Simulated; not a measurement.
# Ni2H6, a composed functional: a self-consistent calculation at fixed positions

Program: an electronic-structure code (development build), plane waves with its own PAW datasets. The cell is a known structure type with other elements put in, at an estimated volume. It was generated, and needn't be a real material.

## Input

Lengths are in Å, energies in eV and positions fractional. Keys for the starting density, mixing and convergence are left out.

```yaml
crystal:
  lattice:
    - [2.021984, -1.433229, -3.639623]
    - [0.0, 2.478426, -3.639623]
    - [2.772675, 1.433229, 3.639623]
  atoms:
    - { symbol: Ni, position: [0.0, 0.0, 0.0] }
    - { symbol: Ni, position: [0.5, 0.5, 0.5] }
    - { symbol: H, position: [0.9, 0.6, 0.75] }
    - { symbol: H, position: [0.25, 0.9, 0.75] }
    - { symbol: H, position: [0.6, 0.25, 0.75] }
    - { symbol: H, position: [0.1, 0.4, 0.25] }
    - { symbol: H, position: [0.75, 0.1, 0.25] }
    - { symbol: H, position: [0.4, 0.75, 0.25] }
kpoints:
  mp_grid: { grid: [5, 5, 5], shift: [0.0, 0.0, 0.5] }
magnetization:
  spin_polarized: false
scf:
  occupations: { method: gaussian, width: 0.2741 }
  lower_state_search: "off"
hamiltonian:
  pseudopotentials: { kind: paw }
  xc: { exchange: r2scan, correlation: pbe }
basis:
  ecutwfc: 500
```

## Result

- Free energy: -11781.9910 eV per cell, -1472.7489 eV per atom (its zero depends on the PAW datasets)
- Energy extrapolated to zero smearing: -11781.9694 eV per cell
- Valence electrons: 42
- k-points at the start of the run: 19
- Spin: not polarised

Electrons near each atom are the smooth valence density's integral over a sphere (radii in Å: Ni 1.38, H 0.66). The spheres may overlap, only waves up to 11 Å⁻¹ are summed, and the values aren't ionic charges.

| Atom | Electrons |
|---|---|
| Ni 1 | 17.56 |
| Ni 2 | 17.56 |
| H 3 | 0.62 |
| H 4 | 0.62 |
| H 5 | 0.62 |
| H 6 | 0.62 |
| H 7 | 0.62 |
| H 8 | 0.62 |

Long-wave Fourier components of the smooth valence density, as its integral over the cell times exp(-iG·r), in electrons:

| h k l | d, Å | Re | Im |
|---|---|---|---|
| 1 1 0 | 3.233 | 28.2 | 0.00 |
| 0 1 -1 | 3.233 | 28.2 | 0.00 |
| 1 0 -1 | 3.233 | 28.2 | 0.00 |
| 1 0 1 | 2.381 | 23.4 | 0.00 |
| 1 1 -2 | 2.381 | 23.4 | 0.00 |
| 0 1 1 | 2.381 | 23.4 | 0.00 |
| 2 1 -1 | 2.202 | 21.1 | 0.00 |
| 1 2 -1 | 2.202 | 21.1 | 0.00 |
| 1 -1 0 | 2.202 | 21.1 | 0.00 |
| 0 0 2 | 2.033 | 18.7 | 0.00 |
| 1 -1 1 | 1.936 | 1.99 | 0.00 |
| 2 1 0 | 1.936 | -1.99 | 0.00 |
| 1 2 0 | 1.936 | 1.99 | 0.00 |
| 1 2 -2 | 1.936 | -1.99 | 0.00 |

This state isn't known to be the ground state.
